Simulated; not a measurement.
# P4Ni4Eu2, PBE +U: a self-consistent calculation at fixed positions

Program: an electronic-structure code (development build), plane waves with its own PAW datasets. The cell matches entry 1527591 of the Crystallography Open Database, at 0.990 times its volume per atom.

## Input

Lengths are in Å, energies in eV and positions fractional. Keys for the starting density, mixing and convergence are left out.

```yaml
crystal:
  lattice:
    - [0.0, 0.0, 9.43617058]
    - [-3.92434679, 3.92434679, 0.0]
    - [1.96217339, 1.96217339, -4.71808529]
  atoms:
    - { symbol: P, position: [0.3748, 0.0, 0.0] }
    - { symbol: P, position: [0.8748, 0.5, 0.0] }
    - { symbol: P, position: [0.1252, 0.5, 0.0] }
    - { symbol: P, position: [0.6252, 0.0, 0.0] }
    - { symbol: Ni, position: [0.0, 0.75, 0.5], spin: 2.0 }
    - { symbol: Ni, position: [0.5, 0.25, 0.5], spin: -2.0 }
    - { symbol: Ni, position: [0.0, 0.25, 0.5], spin: 2.0 }
    - { symbol: Ni, position: [0.5, 0.75, 0.5], spin: -2.0 }
    - { symbol: Eu, position: [0.0, 0.0, 0.0], spin: 7.0 }
    - { symbol: Eu, position: [0.5, 0.5, 0.0], spin: -7.0 }
kpoints:
  mp_grid: { grid: [4, 3, 6], shift: [0.0, 0.5, 0.5] }
magnetization:
  spin_polarized: true
scf:
  occupations: { method: gaussian, width: 0.1524 }
hamiltonian:
  pseudopotentials: { kind: paw }
  xc: pbe
  hubbard:
    projectors: all-electron-ortho-atomic
    sites: [{ species: Ni, l: d, u_eff: 4.96 }]
basis:
  ecutwfc: 420
```

## Result

- Free energy: -43914.8674 eV per cell, -4391.4867 eV per atom (its zero depends on the PAW datasets)
- Energy extrapolated to zero smearing: -43914.8304 eV per cell
- Valence electrons: 126
- k-points at the start of the run: 24
- Spin: collinear
- Total spin moment of the cell: about 0.0 μB

Electrons near each atom are the smooth valence density's integral over a sphere (radii in Å: P 1.39, Ni 1.38, Eu 1.40). The spheres may overlap, only waves up to 11 Å⁻¹ are summed, and the values aren't ionic charges. The spin moments are the program's own, from other spheres that don't overlap.

| Atom | Electrons | Spin moment, μB |
|---|---|---|
| P 1 | 4.91 | 0.00 |
| P 2 | 4.91 | 0.00 |
| P 3 | 4.91 | 0.00 |
| P 4 | 4.91 | 0.00 |
| Ni 5 | 18.17 | 0.00 |
| Ni 6 | 18.17 | 0.00 |
| Ni 7 | 18.17 | 0.00 |
| Ni 8 | 18.17 | 0.00 |
| Eu 9 | 14.90 | 6.53 |
| Eu 10 | 14.90 | -6.53 |

Long-wave Fourier components of the smooth valence density, as its integral over the cell times exp(-iG·r), in electrons:

| h k l | d, Å | Re | Im |
|---|---|---|---|
| 2 0 -1 | 4.718 | -37.8 | 0.00 |
| 1 1 0 | 3.623 | 15.5 | 0.00 |
| 1 1 -1 | 3.623 | 15.5 | 0.00 |
| 1 -1 0 | 3.623 | 15.5 | 0.00 |
| 1 -1 -1 | 3.623 | 15.5 | 0.00 |
| 0 2 0 | 2.775 | -29.0 | 0.00 |
| 0 0 1 | 2.775 | -29.1 | 0.00 |
| 3 1 -2 | 2.454 | 18.5 | 0.00 |
| 3 1 -1 | 2.454 | 18.5 | 0.00 |
| 3 -1 -2 | 2.454 | 18.5 | 0.00 |
| 3 -1 -1 | 2.454 | 18.5 | 0.00 |
| 2 2 -1 | 2.392 | 63.4 | 0.00 |
| 2 -2 -1 | 2.392 | 63.4 | 0.00 |
| 2 0 0 | 2.392 | 63.5 | 0.00 |

This state isn't known to be the ground state.
